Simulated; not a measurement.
# Ge2BLi4, a composed functional: a self-consistent calculation at fixed positions

Program: an electronic-structure code (development build), plane waves with its own PAW datasets. The cell is strained, with displaced atoms. It was generated, and needn't be a real material.

## Input

Lengths are in Å, energies in eV and positions fractional. Keys for the starting density, mixing and convergence are left out.

```yaml
crystal:
  lattice:
    - [4.434634, 0.002851, 0.026795]
    - [-2.214848, 3.895447, 0.098586]
    - [-2.179809, 1.474565, 6.314908]
  atoms:
    - { symbol: Ge, position: [0.34177, 0.575764, 0.156245] }
    - { symbol: Ge, position: [0.289581, 0.784332, 0.783136] }
    - { symbol: B, position: [0.130333, 0.890933, 0.343144] }
    - { symbol: Li, position: [0.933666, 0.231193, 0.467736] }
    - { symbol: Li, position: [0.632913, 0.35107, 0.081168] }
    - { symbol: Li, position: [0.98112, 0.041623, 0.037328] }
    - { symbol: Li, position: [0.573412, 0.471479, 0.620996] }
kpoints:
  mp_grid: { grid: [5, 5, 3], shift: [0.0, 0.5, 0.5] }
magnetization:
  spin_polarized: false
scf:
  occupations: { method: fermi_dirac }
  lower_state_search: "off"
hamiltonian:
  pseudopotentials: { kind: paw }
  xc: { exchange: r2scan, correlation: pbe }
basis:
  ecutwfc: 500
```

## Result

- Free energy: -9579.6226 eV per cell, -1368.5175 eV per atom (its zero depends on the PAW datasets)
- Energy extrapolated to zero smearing: -9579.5796 eV per cell
- Valence electrons: 43
- k-points at the start of the run: 38
- Spin: not polarised

Electrons near each atom are the smooth valence density's integral over a sphere (radii in Å: Ge 1.40, B 1.15, Li 1.40). The spheres may overlap, only waves up to 11 Å⁻¹ are summed, and the values aren't ionic charges.

| Atom | Electrons |
|---|---|
| Ge 1 | 13.01 |
| Ge 2 | 12.89 |
| B 3 | 2.26 |
| Li 4 | 2.58 |
| Li 5 | 2.87 |
| Li 6 | 3.09 |
| Li 7 | 2.60 |

Long-wave Fourier components of the smooth valence density, as its integral over the cell times exp(-iG·r), in electrons:

| h k l | d, Å | Re | Im |
|---|---|---|---|
| 0 0 1 | 6.283 | 8.67 | -0.78 |
| 1 0 0 | 3.805 | -6.63 | -17.5 |
| 1 -1 -1 | 3.787 | -8.33 | 15.8 |
| 0 1 0 | 3.770 | -6.94 | 12.2 |
| 0 1 1 | 3.672 | -9.80 | 12.3 |
| 1 -1 0 | 3.543 | -6.83 | 8.63 |
| 1 0 -1 | 3.521 | -6.07 | -6.06 |
| 0 0 2 | 3.142 | -9.12 | -7.43 |
| 1 0 1 | 3.041 | -1.78 | -5.94 |
| 1 -1 -2 | 3.009 | 2.36 | 4.72 |
| 0 1 -1 | 2.921 | 2.73 | -2.97 |
| 0 1 2 | 2.788 | 0.56 | -1.76 |
| 1 -1 1 | 2.670 | 6.07 | -4.88 |
| 1 0 -2 | 2.645 | 7.01 | 5.94 |

This state isn't known to be the ground state.
